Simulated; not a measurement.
# Ba3Cd2B4, a composed functional: a self-consistent calculation at fixed positions

Program: an electronic-structure code (development build), plane waves with its own PAW datasets. The cell is a known structure type with other elements put in, at an estimated volume, with no exact symmetry. It was generated, and needn't be a real material.

## Input

Lengths are in Å, energies in eV and positions fractional. Keys for the starting density, mixing and convergence are left out.

```yaml
crystal:
  lattice:
    - [-0.02339686, 4.24699866, 0.19426192]
    - [7.51195444, -2.16636435, -0.16837983]
    - [2.50009085, -0.2978594, -6.16927321]
  atoms:
    - { symbol: Ba, position: [0.157857, 0.288982, 0.408924] }
    - { symbol: Ba, position: [0.896525, 0.741791, 0.599251] }
    - { symbol: Ba, position: [0.981996, 0.995917, 0.006961] }
    - { symbol: Cd, position: [0.344063, 0.662107, 0.985378] }
    - { symbol: Cd, position: [0.666548, 0.345486, 0.02974] }
    - { symbol: B, position: [0.231477, 0.426486, 0.816779] }
    - { symbol: B, position: [0.778054, 0.591863, 0.180605] }
    - { symbol: B, position: [0.51529, 0.006774, 0.676847] }
    - { symbol: B, position: [0.486018, 0.995661, 0.312343] }
kpoints:
  mp_grid: { grid: [5, 3, 3], shift: [0.5, 0.0, 0.5] }
magnetization:
  spin_polarized: false
scf:
  occupations: { method: gaussian, width: 0.0875 }
  lower_state_search: "off"
hamiltonian:
  pseudopotentials: { kind: paw }
  xc: { exchange: { pbe: 0.71, rpw86: 0.29 }, correlation: vwn5 }
basis:
  ecutwfc: 420
```

## Result

- Free energy: -35371.5805 eV per cell, -3930.1756 eV per atom (its zero depends on the PAW datasets)
- Energy extrapolated to zero smearing: -35371.5677 eV per cell
- Valence electrons: 82
- k-points at the start of the run: 23
- Spin: not polarised

Electrons near each atom are the smooth valence density's integral over a sphere (radii in Å: Ba 1.40, Cd 1.40, B 1.15). The spheres may overlap, only waves up to 11 Å⁻¹ are summed, and the values aren't ionic charges.

| Atom | Electrons |
|---|---|
| Ba 1 | 7.48 |
| Ba 2 | 7.49 |
| Ba 3 | 7.53 |
| Cd 4 | 19.05 |
| Cd 5 | 18.99 |
| B 6 | 2.46 |
| B 7 | 2.54 |
| B 8 | 2.40 |
| B 9 | 2.40 |

Long-wave Fourier components of the smooth valence density, as its integral over the cell times exp(-iG·r), in electrons:

| h k l | d, Å | Re | Im |
|---|---|---|---|
| 0 1 0 | 6.923 | -13.7 | 1.14 |
| 0 0 1 | 6.126 | 30.7 | -1.76 |
| 0 1 1 | 5.835 | -23.6 | 2.22 |
| 1 0 0 | 4.076 | -7.81 | -0.06 |
| 1 -1 0 | 4.021 | -4.23 | 0.11 |
| 0 1 -1 | 3.903 | -6.12 | -0.19 |
| 1 -1 -1 | 3.717 | -7.84 | 0.75 |
| 0 2 1 | 3.680 | 1.82 | -0.93 |
| 0 2 0 | 3.461 | -10.6 | 2.13 |
| 1 0 1 | 3.434 | -11.3 | 2.88 |
| 1 0 -1 | 3.355 | -16.8 | 0.62 |
| 0 1 2 | 3.312 | -9.49 | 1.00 |
| 1 -2 -1 | 3.200 | 32.7 | 2.00 |
| 1 1 0 | 3.159 | 20.7 | 0.74 |

This state isn't known to be the ground state.
